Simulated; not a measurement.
# Br8Zr4, a composed functional: a self-consistent calculation at fixed positions

Program: an electronic-structure code (development build), plane waves with its own PAW datasets. The cell is a known structure type with other elements put in, then strained and with its atoms displaced. It was generated, and needn't be a real material.

## Input

Lengths are in Å, energies in eV and positions fractional. Keys for the starting density, mixing and convergence are left out.

```yaml
crystal:
  lattice:
    - [3.439889, -0.002565, 0.005064]
    - [-0.004679, 6.267134, -0.001406]
    - [0.020134, -0.003063, 13.672786]
  atoms:
    - { symbol: Br, position: [0.044574, 0.232559, 0.870817] }
    - { symbol: Br, position: [0.432501, 0.75755, 0.338958] }
    - { symbol: Zr, position: [0.951027, 0.498651, 0.015407] }
    - { symbol: Zr, position: [0.501291, 0.49904, 0.492493] }
    - { symbol: Br, position: [0.982914, 0.901213, 0.115052] }
    - { symbol: Br, position: [0.488231, 0.055231, 0.626334] }
    - { symbol: Br, position: [0.929557, 0.559316, 0.649679] }
    - { symbol: Br, position: [0.507703, 0.396531, 0.154448] }
    - { symbol: Br, position: [0.008539, 0.324887, 0.41313] }
    - { symbol: Br, position: [0.53595, 0.746496, 0.89314] }
    - { symbol: Zr, position: [0.036296, 0.877574, 0.487035] }
    - { symbol: Zr, position: [0.454314, 0.107289, 0.000874] }
kpoints:
  mp_grid: { grid: [5, 3, 2], shift: [0.0, 0.5, 0.5] }
magnetization:
  spin_polarized: false
scf:
  occupations: { method: fermi_dirac, width: 0.0141 }
  lower_state_search: "off"
hamiltonian:
  pseudopotentials: { kind: paw }
  xc: { exchange: b88, correlation: pbe }
basis:
  ecutwfc: 420
```

## Result

- Free energy: -39162.7660 eV per cell, -3263.5638 eV per atom (its zero depends on the PAW datasets)
- Energy extrapolated to zero smearing: -39162.7660 eV per cell
- Valence electrons: 104
- k-points at the start of the run: 15
- Spin: not polarised

Electrons near each atom are the smooth valence density's integral over a sphere (radii in Å: Br 1.40, Zr 1.40). The spheres may overlap, only waves up to 11 Å⁻¹ are summed, and the values aren't ionic charges.

| Atom | Electrons |
|---|---|
| Br 1 | 6.34 |
| Br 2 | 6.23 |
| Zr 3 | 10.23 |
| Zr 4 | 10.63 |
| Br 5 | 6.24 |
| Br 6 | 6.13 |
| Br 7 | 6.14 |
| Br 8 | 6.25 |
| Br 9 | 6.59 |
| Br 10 | 6.18 |
| Zr 11 | 10.13 |
| Zr 12 | 10.36 |

Long-wave Fourier components of the smooth valence density, as its integral over the cell times exp(-iG·r), in electrons:

| h k l | d, Å | Re | Im |
|---|---|---|---|
| 0 0 1 | 13.673 | 0.74 | -2.51 |
| 0 0 2 | 6.836 | 38.4 | -0.27 |
| 0 1 0 | 6.267 | -6.70 | 1.23 |
| 0 1 -1 | 5.698 | 1.07 | -12.8 |
| 0 1 1 | 5.696 | 5.47 | -7.96 |
| 0 1 -2 | 4.621 | -0.88 | -1.24 |
| 0 1 2 | 4.619 | -3.79 | -1.67 |
| 0 0 3 | 4.558 | 0.10 | -3.93 |
| 0 1 -3 | 3.687 | 2.25 | -6.82 |
| 0 1 3 | 3.685 | 0.07 | -0.27 |
| 1 0 0 | 3.440 | -0.41 | -1.39 |
| 0 0 4 | 3.418 | 3.30 | 5.79 |
| 1 0 1 | 3.338 | -1.88 | 3.08 |
| 1 0 -1 | 3.334 | 1.37 | 1.13 |

This state isn't known to be the ground state.
